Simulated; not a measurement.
# Pr2Cs2Cd2Se6, a composed functional +U: a self-consistent calculation at fixed positions

Program: an electronic-structure code (development build), plane waves with its own PAW datasets. The cell is a slab in vacuum. It was generated, and needn't be a real material.

## Input

Lengths are in Å, energies in eV and positions fractional. Keys for the starting density, mixing and convergence are left out.

```yaml
crystal:
  lattice:
    - [8.113432, 0.0, 0.0]
    - [1.10195, -4.160736, 0.0]
    - [0.0, 0.0, 18.717192]
  atoms:
    - { symbol: Pr, position: [0.000511, 0.961193, 0.389302] }
    - { symbol: Pr, position: [0.013947, 0.990851, 0.086576] }
    - { symbol: Cs, position: [0.508033, 0.712199, 0.239592] }
    - { symbol: Cs, position: [0.484367, 0.254175, 0.538265] }
    - { symbol: Cd, position: [0.064149, 0.46867, 0.233518] }
    - { symbol: Cd, position: [0.911438, 0.532907, 0.536615] }
    - { symbol: Se, position: [0.86804, 0.045206, 0.242165] }
    - { symbol: Se, position: [0.114993, 0.919129, 0.537855] }
    - { symbol: Se, position: [0.244442, 0.378424, 0.356762] }
    - { symbol: Se, position: [0.760415, 0.617265, 0.063733] }
    - { symbol: Se, position: [0.756018, 0.599878, 0.41414] }
    - { symbol: Se, position: [0.240449, 0.403862, 0.1191] }
kpoints:
  mp_grid: { grid: [3, 4, 1], shift: [0.0, 0.5, 0.0] }
magnetization:
  spin_polarized: false
scf:
  occupations: { method: fermi_dirac }
hamiltonian:
  pseudopotentials: { kind: paw }
  xc:
    exchange: { pbe: { weight: 1.0, kappa: 0.533, mu: 0.2608 } }
    correlation: pbesol
  hubbard:
    projectors: all-electron-ortho-atomic
    sites: [{ species: Pr, l: f, u_eff: 5.94 }]
basis:
  ecutwfc: 420
```

## Result

- Free energy: -74881.1392 eV per cell, -6240.0949 eV per atom (its zero depends on the PAW datasets)
- Energy extrapolated to zero smearing: -74881.0646 eV per cell
- Valence electrons: 180
- k-points at the start of the run: 6
- Spin: not polarised

Electrons near each atom are the smooth valence density's integral over a sphere (radii in Å: Pr 1.40, Cs 1.40, Cd 1.40, Se 1.40). The spheres may overlap, only waves up to 11 Å⁻¹ are summed, and the values aren't ionic charges.

| Atom | Electrons |
|---|---|
| Pr 1 | 10.36 |
| Pr 2 | 10.32 |
| Cs 3 | 6.68 |
| Cs 4 | 6.67 |
| Cd 5 | 18.85 |
| Cd 6 | 18.75 |
| Se 7 | 15.10 |
| Se 8 | 15.04 |
| Se 9 | 15.07 |
| Se 10 | 14.92 |
| Se 11 | 15.08 |
| Se 12 | 15.13 |

Eigenvalues of the Hubbard occupation matrices (for one spin):

- Pr 1 4f: 0.01 0.01 0.01 0.02 0.02 0.03 0.99
- Pr 2 4f: 0.00 0.01 0.01 0.01 0.02 0.03 0.99

Long-wave Fourier components of the smooth valence density, as its integral over the cell times exp(-iG·r), in electrons:

| h k l | d, Å | Re | Im |
|---|---|---|---|
| 0 0 1 | 18.717 | -35.7 | -86.0 |
| 0 0 2 | 9.359 | 19.1 | -22.2 |
| 1 0 0 | 7.843 | 64.8 | 2.43 |
| 1 0 1 | 7.234 | -20.4 | -30.0 |
| 1 0 -1 | 7.234 | -11.5 | 28.7 |
| 0 0 3 | 6.239 | -24.4 | -1.69 |
| 1 0 2 | 6.011 | 1.06 | 2.32 |
| 1 0 -2 | 6.011 | 9.66 | 26.0 |
| 1 0 3 | 4.883 | -9.69 | 14.2 |
| 1 0 -3 | 4.883 | -21.3 | -8.92 |
| 0 0 4 | 4.679 | 8.03 | -32.4 |
| 0 1 0 | 4.161 | -33.4 | 5.11 |
| 1 1 0 | 4.141 | -25.3 | 3.58 |
| 0 1 1 | 4.062 | -4.37 | 13.7 |

This state isn't known to be the ground state.
